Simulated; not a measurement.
# Au4Lu4, r2SCAN: a self-consistent calculation at fixed positions

Program: an electronic-structure code (development build), plane waves with its own PAW datasets. The cell is disordered. It was generated, and needn't be a real material.

## Input

Lengths are in Å, energies in eV and positions fractional. Keys for the starting density, mixing and convergence are left out.

```yaml
crystal:
  lattice:
    - [5.753211, 0.280475, 0.026779]
    - [-1.15956, 5.76113, -0.089064]
    - [0.372501, -0.498482, 5.291111]
  atoms:
    - { symbol: Au, position: [0.45284, 0.005722, 0.853074] }
    - { symbol: Au, position: [0.751998, 0.609496, 0.675068] }
    - { symbol: Au, position: [0.033754, 0.82426, 0.994067] }
    - { symbol: Au, position: [0.530851, 0.428851, 0.045062] }
    - { symbol: Lu, position: [0.308863, 0.094437, 0.367303] }
    - { symbol: Lu, position: [0.814975, 0.159794, 0.372362] }
    - { symbol: Lu, position: [0.07302, 0.302786, 0.87266] }
    - { symbol: Lu, position: [0.192619, 0.586661, 0.414528] }
kpoints:
  mp_grid: { grid: [3, 3, 4], shift: [0.0, 0.0, 0.0] }
magnetization:
  spin_polarized: false
scf:
  occupations: { method: fermi_dirac, width: 0.0914 }
  lower_state_search: "off"
hamiltonian:
  pseudopotentials: { kind: paw }
  xc: r2scan
basis:
  ecutwfc: 500
```

## Result

- Free energy: -111629.3027 eV per cell, -13953.6628 eV per atom (its zero depends on the PAW datasets)
- Energy extrapolated to zero smearing: -111629.2291 eV per cell
- Valence electrons: 176
- k-points at the start of the run: 19
- Spin: not polarised

Electrons near each atom are the smooth valence density's integral over a sphere (radii in Å: Au 1.40, Lu 1.40). The spheres may overlap, only waves up to 11 Å⁻¹ are summed, and the values aren't ionic charges.

| Atom | Electrons |
|---|---|
| Au 1 | 18.03 |
| Au 2 | 18.03 |
| Au 3 | 18.09 |
| Au 4 | 18.08 |
| Lu 5 | 23.19 |
| Lu 6 | 23.02 |
| Lu 7 | 23.02 |
| Lu 8 | 23.01 |

Long-wave Fourier components of the smooth valence density, as its integral over the cell times exp(-iG·r), in electrons:

| h k l | d, Å | Re | Im |
|---|---|---|---|
| 0 1 0 | 5.775 | 0.36 | -23.0 |
| 1 0 0 | 5.688 | 12.8 | -19.4 |
| 0 0 1 | 5.281 | 0.84 | -3.91 |
| 1 -1 0 | 4.376 | -9.25 | -10.2 |
| 0 1 -1 | 4.134 | 11.1 | 10.1 |
| 1 0 1 | 3.976 | -14.6 | 2.52 |
| 1 1 0 | 3.791 | -7.37 | -2.61 |
| 1 0 -1 | 3.772 | 9.88 | -2.19 |
| 0 1 1 | 3.697 | -11.6 | -10.2 |
| 1 -1 1 | 3.598 | 22.5 | -6.02 |
| 1 -1 -1 | 3.179 | 19.0 | -20.5 |
| 1 1 -1 | 3.137 | -21.8 | 28.0 |
| 1 1 1 | 3.026 | 24.5 | -34.8 |
| 0 2 0 | 2.888 | 7.49 | -29.2 |

This state isn't known to be the ground state.
